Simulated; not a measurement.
# SF3, PBE: a self-consistent calculation at fixed positions

Program: an electronic-structure code (development build), plane waves with its own PAW datasets. The system is an isolated atom, molecule or cluster in a periodic box.

## Input

Lengths are in Å, energies in eV and positions fractional. Keys for the starting density, mixing and convergence are left out.

```yaml
crystal:
  lattice:
    - [14.752172, 0.0, 0.0]
    - [0.0, 14.752172, 0.0]
    - [0.0, 0.0, 14.752172]
  atoms:
    - { symbol: S, position: [0.5, 0.5, 0.5] }
    - { symbol: F, position: [0.602737391, 0.5, 0.5] }
    - { symbol: F, position: [0.448631305, 0.58897319, 0.5] }
    - { symbol: F, position: [0.448631305, 0.41102681, 0.5] }
kpoints:
  mp_grid: { grid: [1, 1, 1], shift: [0.0, 0.0, 0.0] }
magnetization:
  spin_polarized: false
scf:
  occupations: { method: gaussian, width: 0.0646 }
  lower_state_search: "off"
hamiltonian:
  pseudopotentials: { kind: paw }
  xc: pbe
total_charge: 1
basis:
  ecutwfc: 420
```

## Result

- Free energy: -3312.9988 eV per cell, -828.2497 eV per atom (its zero depends on the PAW datasets)
- Energy extrapolated to zero smearing: -3312.9988 eV per cell
- Valence electrons: 26
- k-points at the start of the run: 1
- Spin: not polarised

Electrons near each atom are the smooth valence density's integral over a sphere (radii in Å: S 1.32, F 0.96). The spheres may overlap, only waves up to 11 Å⁻¹ are summed, and the values aren't ionic charges.

| Atom | Electrons |
|---|---|
| S 1 | 8.42 |
| F 2 | 6.76 |
| F 3 | 6.76 |
| F 4 | 6.76 |

Long-wave Fourier components of the smooth valence density, as its integral over the cell times exp(-iG·r), in electrons:

| h k l | d, Å | Re | Im |
|---|---|---|---|
| 0 0 1 | 14.752 | -25.6 | 0.00 |
| 0 1 0 | 14.752 | -23.5 | 0.00 |
| 1 0 0 | 14.752 | -23.5 | -0.22 |
| 0 1 1 | 10.431 | 23.1 | 0.00 |
| 0 1 -1 | 10.431 | 23.1 | 0.00 |
| 1 0 1 | 10.431 | 23.1 | 0.22 |
| 1 0 -1 | 10.431 | 23.1 | 0.22 |
| 1 1 0 | 10.431 | 21.2 | -0.43 |
| 1 -1 0 | 10.431 | 21.2 | -0.43 |
| 1 1 1 | 8.517 | -20.8 | 0.43 |
| 1 1 -1 | 8.517 | -20.8 | 0.43 |
| 1 -1 1 | 8.517 | -20.8 | 0.43 |
| 1 -1 -1 | 8.517 | -20.8 | 0.43 |
| 0 0 2 | 7.376 | 24.4 | 0.00 |

This state isn't known to be the ground state.
